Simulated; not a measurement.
# SbNi2Li3P6, r2SCAN: a self-consistent calculation at fixed positions

Program: an electronic-structure code (development build), plane waves with its own PAW datasets. The cell is a known structure type with other elements put in, at an estimated volume. It was generated, and needn't be a real material.

## Input

Lengths are in Å, energies in eV and positions fractional. Keys for the starting density, mixing and convergence are left out.

```yaml
crystal:
  lattice:
    - [2.896968, 5.012625, 0.0]
    - [2.896968, -5.012625, 0.0]
    - [1.943218, 0.0, -5.428679]
  atoms:
    - { symbol: Sb, position: [0.0, 0.0, 0.0] }
    - { symbol: Ni, position: [0.3337, 0.6663, 0.0] }
    - { symbol: Ni, position: [0.6663, 0.3337, 0.0] }
    - { symbol: Li, position: [0.164, 0.836, 0.5] }
    - { symbol: Li, position: [0.836, 0.164, 0.5] }
    - { symbol: Li, position: [0.5, 0.5, 0.5] }
    - { symbol: P, position: [0.7632, 0.7632, 0.771] }
    - { symbol: P, position: [0.2368, 0.2368, 0.229] }
    - { symbol: P, position: [0.4083, 0.0873, 0.7717] }
    - { symbol: P, position: [0.9127, 0.5917, 0.2283] }
    - { symbol: P, position: [0.5917, 0.9127, 0.2283] }
    - { symbol: P, position: [0.0873, 0.4083, 0.7717] }
kpoints:
  mp_grid: { grid: [4, 4, 4], shift: [0.0, 0.0, 0.0] }
magnetization:
  spin_polarized: false
scf:
  occupations: { method: fermi_dirac }
  lower_state_search: "off"
hamiltonian:
  pseudopotentials: { kind: paw }
  xc: r2scan
basis:
  ecutwfc: 500
```

## Result

- Free energy: -23356.2792 eV per cell, -1946.3566 eV per atom (its zero depends on the PAW datasets)
- Energy extrapolated to zero smearing: -23356.2106 eV per cell
- Valence electrons: 90
- k-points at the start of the run: 24
- Spin: not polarised

Electrons near each atom are the smooth valence density's integral over a sphere (radii in Å: Sb 1.40, Ni 1.38, Li 1.40, P 1.39). The spheres may overlap, only waves up to 11 Å⁻¹ are summed, and the values aren't ionic charges.

| Atom | Electrons |
|---|---|
| Sb 1 | 14.42 |
| Ni 2 | 18.18 |
| Ni 3 | 18.18 |
| Li 4 | 3.28 |
| Li 5 | 3.28 |
| Li 6 | 3.31 |
| P 7 | 4.93 |
| P 8 | 4.93 |
| P 9 | 4.88 |
| P 10 | 4.88 |
| P 11 | 4.88 |
| P 12 | 4.88 |

Long-wave Fourier components of the smooth valence density, as its integral over the cell times exp(-iG·r), in electrons:

| h k l | d, Å | Re | Im |
|---|---|---|---|
| 0 0 1 | 5.429 | 40.6 | 0.00 |
| 1 -1 0 | 5.013 | -2.87 | 0.00 |
| 0 1 0 | 4.792 | -3.50 | 0.00 |
| 1 0 0 | 4.792 | -3.50 | 0.00 |
| 0 1 1 | 4.275 | -3.95 | 0.00 |
| 1 0 1 | 4.275 | -3.95 | 0.00 |
| 1 -1 1 | 3.683 | -4.47 | 0.00 |
| 1 -1 -1 | 3.683 | -4.47 | 0.00 |
| 0 1 -1 | 3.158 | -5.03 | 0.00 |
| 1 0 -1 | 3.158 | -5.03 | 0.00 |
| 1 1 1 | 2.853 | 28.1 | 0.00 |
| 1 -2 0 | 2.850 | 29.9 | 0.00 |
| 2 -1 0 | 2.850 | 29.9 | 0.00 |
| 0 1 2 | 2.734 | -4.99 | 0.00 |

This state isn't known to be the ground state.
